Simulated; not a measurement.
# Ge2Cd2Ba, a composed functional: a self-consistent calculation at fixed positions

Program: an electronic-structure code (development build), plane waves with its own PAW datasets. The cell is strained, with displaced atoms. It was generated, and needn't be a real material.

## Input

Lengths are in Å, energies in eV and positions fractional. Keys for the starting density, mixing and convergence are left out.

```yaml
crystal:
  lattice:
    - [0.006077, 4.627314, 0.025115]
    - [4.620009, 0.006077, -0.044629]
    - [2.367613, 2.285986, -5.73947]
  atoms:
    - { symbol: Ge, position: [0.351957, 0.412219, 0.218593] }
    - { symbol: Ge, position: [0.622202, 0.652032, 0.768673] }
    - { symbol: Cd, position: [0.704446, 0.220543, 0.573222] }
    - { symbol: Cd, position: [0.277643, 0.772471, 0.493163] }
    - { symbol: Ba, position: [0.042934, 0.99615, 0.989769] }
kpoints:
  mp_grid: { grid: [4, 4, 3], shift: [0.0, 0.5, 0.5] }
magnetization:
  spin_polarized: false
scf:
  occupations: { method: fermi_dirac }
  lower_state_search: "off"
hamiltonian:
  pseudopotentials: { kind: paw }
  xc: { exchange: r2scan, correlation: pbe }
basis:
  ecutwfc: 500
```

## Result

- Free energy: -31105.6459 eV per cell, -6221.1292 eV per atom (its zero depends on the PAW datasets)
- Energy extrapolated to zero smearing: -31105.6290 eV per cell
- Valence electrons: 78
- k-points at the start of the run: 24
- Spin: not polarised

Electrons near each atom are the smooth valence density's integral over a sphere (radii in Å: Ge 1.40, Cd 1.40, Ba 1.40). The spheres may overlap, only waves up to 11 Å⁻¹ are summed, and the values aren't ionic charges.

| Atom | Electrons |
|---|---|
| Ge 1 | 12.92 |
| Ge 2 | 13.13 |
| Cd 3 | 18.86 |
| Cd 4 | 18.76 |
| Ba 5 | 7.42 |

Long-wave Fourier components of the smooth valence density, as its integral over the cell times exp(-iG·r), in electrons:

| h k l | d, Å | Re | Im |
|---|---|---|---|
| 0 0 1 | 5.729 | -22.5 | 7.64 |
| 0 1 1 | 4.313 | -9.56 | 2.90 |
| 1 0 0 | 4.307 | -17.1 | -3.19 |
| 1 0 1 | 4.274 | -14.5 | -3.37 |
| 0 1 0 | 4.256 | -5.60 | 3.61 |
| 1 1 1 | 3.274 | -4.22 | 1.34 |
| 1 -1 0 | 3.265 | -5.29 | 3.54 |
| 0 1 2 | 2.972 | 4.36 | 2.82 |
| 1 0 -1 | 2.961 | 27.5 | 2.69 |
| 1 0 2 | 2.930 | 17.4 | -1.79 |
| 0 1 -1 | 2.916 | 3.32 | -5.16 |
| 0 0 2 | 2.864 | 5.82 | -10.3 |
| 1 -1 -1 | 2.863 | 28.0 | 5.16 |
| 1 1 2 | 2.850 | 33.8 | -9.16 |

This state isn't known to be the ground state.
